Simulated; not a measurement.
# N2H11B3, PBE: a self-consistent calculation at fixed positions

Program: an electronic-structure code (development build), plane waves with its own PAW datasets. The cell is a crystal's, with a point defect. It was generated, and needn't be a real material.

## Input

Lengths are in Å, energies in eV and positions fractional. Keys for the starting density, mixing and convergence are left out.

```yaml
crystal:
  lattice:
    - [5.58661, 0.125083, 0.042346]
    - [0.113305, 5.018621, 0.059324]
    - [0.039136, 0.060525, 5.048142]
  atoms:
    - { symbol: "N", position: [0.021877, 0.237649, 0.319471] }
    - { symbol: "N", position: [0.503982, 0.7727, 0.806086] }
    - { symbol: H, position: [0.990195, 0.46683, 0.332131] }
    - { symbol: H, position: [0.510305, 0.543816, 0.829438] }
    - { symbol: H, position: [0.132474, 0.143404, 0.40087] }
    - { symbol: H, position: [0.334674, 0.855448, 0.869823] }
    - { symbol: B, position: [0.867615, 0.15429, 0.384954] }
    - { symbol: H, position: [0.626169, 0.852795, 0.893239] }
    - { symbol: B, position: [0.002017, 0.200462, 0.989484] }
    - { symbol: B, position: [0.501738, 0.830141, 0.494117] }
    - { symbol: H, position: [0.00035, 0.954926, 0.95819] }
    - { symbol: H, position: [0.506315, 0.034496, 0.410546] }
    - { symbol: H, position: [0.174789, 0.259139, 0.895378] }
    - { symbol: H, position: [0.307268, 0.725118, 0.399486] }
    - { symbol: H, position: [0.818181, 0.265085, 0.885174] }
    - { symbol: H, position: [0.686873, 0.731863, 0.395142] }
kpoints:
  mp_grid: { grid: [3, 4, 4], shift: [0.5, 0.0, 0.0] }
magnetization:
  spin_polarized: false
scf:
  occupations: { method: fermi_dirac }
  lower_state_search: "off"
hamiltonian:
  pseudopotentials: { kind: paw }
  xc: pbe
basis:
  ecutwfc: 420
```

## Result

- Free energy: -1400.4600 eV per cell, -87.5288 eV per atom (its zero depends on the PAW datasets)
- Energy extrapolated to zero smearing: -1400.4595 eV per cell
- Valence electrons: 30
- k-points at the start of the run: 26
- Spin: not polarised

Electrons near each atom are the smooth valence density's integral over a sphere (radii in Å: N 1.02, H 0.66, B 1.15). The spheres may overlap, only waves up to 11 Å⁻¹ are summed, and the values aren't ionic charges.

| Atom | Electrons |
|---|---|
| N 1 | 6.08 |
| N 2 | 5.52 |
| H 3 | 0.66 |
| H 4 | 0.73 |
| H 5 | 1.27 |
| H 6 | 0.87 |
| B 7 | 4.77 |
| H 8 | 1.13 |
| B 9 | 3.63 |
| B 10 | 3.69 |
| H 11 | 0.77 |
| H 12 | 0.88 |
| H 13 | 0.86 |
| H 14 | 0.72 |
| H 15 | 0.79 |
| H 16 | 0.78 |

Long-wave Fourier components of the smooth valence density, as its integral over the cell times exp(-iG·r), in electrons:

| h k l | d, Å | Re | Im |
|---|---|---|---|
| 1 0 0 | 5.582 | 1.10 | 0.77 |
| 0 0 1 | 5.047 | -1.64 | -0.87 |
| 0 1 0 | 5.014 | 5.42 | -1.22 |
| 1 1 0 | 3.816 | 0.19 | -14.0 |
| 1 0 1 | 3.771 | 0.93 | -8.52 |
| 1 0 -1 | 3.717 | 0.75 | 7.33 |
| 1 -1 0 | 3.650 | -0.25 | 14.5 |
| 0 1 1 | 3.599 | -7.76 | -0.37 |
| 0 1 -1 | 3.516 | 6.36 | 0.29 |
| 1 1 1 | 3.085 | 1.66 | 0.12 |
| 1 1 -1 | 3.004 | 1.01 | 0.06 |
| 1 -1 -1 | 2.968 | 1.59 | -0.69 |
| 1 -1 1 | 2.947 | 2.21 | -1.06 |
| 2 0 0 | 2.791 | 8.82 | -0.61 |

This state isn't known to be the ground state.
